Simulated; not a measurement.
# Nb2P2S2, r2SCAN +U: a self-consistent calculation at fixed positions

Program: an electronic-structure code (development build), plane waves with its own PAW datasets. The cell is a crystal's, with a point defect. It was generated, and needn't be a real material.

## Input

Lengths are in Å, energies in eV and positions fractional. Keys for the starting density, mixing and convergence are left out.

```yaml
crystal:
  lattice:
    - [0.00475, -0.050452, 4.661315]
    - [3.326903, 0.023814, 0.003411]
    - [1.703484, 6.019081, -2.393468]
  atoms:
    - { symbol: Nb, position: [0.616075, 0.883119, 0.24281] }
    - { symbol: P, position: [0.387348, 0.087668, 0.768613] }
    - { symbol: Nb, position: [0.220478, 0.519513, 0.002815] }
    - { symbol: P, position: [0.762466, 0.498813, 0.993601] }
    - { symbol: S, position: [0.212147, 0.78682, 0.41652] }
    - { symbol: S, position: [0.796143, 0.20746, 0.578633] }
kpoints:
  mp_grid: { grid: [4, 6, 3], shift: [0.0, 0.5, 0.5] }
magnetization:
  spin_polarized: true
scf:
  occupations: { method: fermi_dirac, width: 0.0212 }
hamiltonian:
  pseudopotentials: { kind: paw }
  xc: r2scan
  hubbard:
    projectors: all-electron-ortho-atomic
    sites:
      - { species: Nb, l: d, u_eff: 0.62 }
      - { species: S, l: p, u_eff: 0.0 }
    v: [{ species: [Nb, S], l: [d, p], v: 1.23, r_cut: 3.04 }]
basis:
  ecutwfc: 500
```

## Result

- Free energy: -12455.3323 eV per cell, -2075.8887 eV per atom (its zero depends on the PAW datasets)
- Energy extrapolated to zero smearing: -12455.3306 eV per cell
- Valence electrons: 48
- k-points at the start of the run: 36
- Spin: collinear, with every site's spin moment under 0.01 μB

Electrons near each atom are the smooth valence density's integral over a sphere (radii in Å: Nb 1.40, P 1.39, S 1.32). The spheres may overlap, only waves up to 11 Å⁻¹ are summed, and the values aren't ionic charges.

| Atom | Electrons |
|---|---|
| Nb 1 | 11.73 |
| P 2 | 4.72 |
| Nb 3 | 12.05 |
| P 4 | 5.31 |
| S 5 | 5.34 |
| S 6 | 5.35 |

Long-wave Fourier components of the smooth valence density, as the integral over the cell of the density times exp(-iG·r), in electrons:

| h k l | d, Å | Re | Im |
|---|---|---|---|
| 0 0 1 | 5.980 | 7.13 | -7.19 |
| 1 0 -1 | 4.375 | -4.50 | -10.8 |
| 1 0 0 | 4.311 | -5.14 | -1.93 |
| 0 1 1 | 3.217 | -1.52 | -2.61 |
| 0 1 0 | 3.193 | -0.82 | 4.72 |
| 1 0 -2 | 3.062 | 3.92 | -8.49 |
| 1 0 1 | 2.998 | 2.74 | -1.10 |
| 0 0 2 | 2.990 | 2.99 | -0.26 |
| 1 1 0 | 2.711 | -3.52 | 4.26 |
| 1 -1 -1 | 2.705 | -5.17 | 3.90 |
| 0 1 2 | 2.572 | -14.1 | -2.58 |
| 0 1 -1 | 2.537 | -13.1 | 3.84 |
| 1 -1 -2 | 2.487 | -4.93 | -0.07 |
| 1 1 -1 | 2.470 | -4.11 | -0.07 |

This state isn't known to be the ground state.
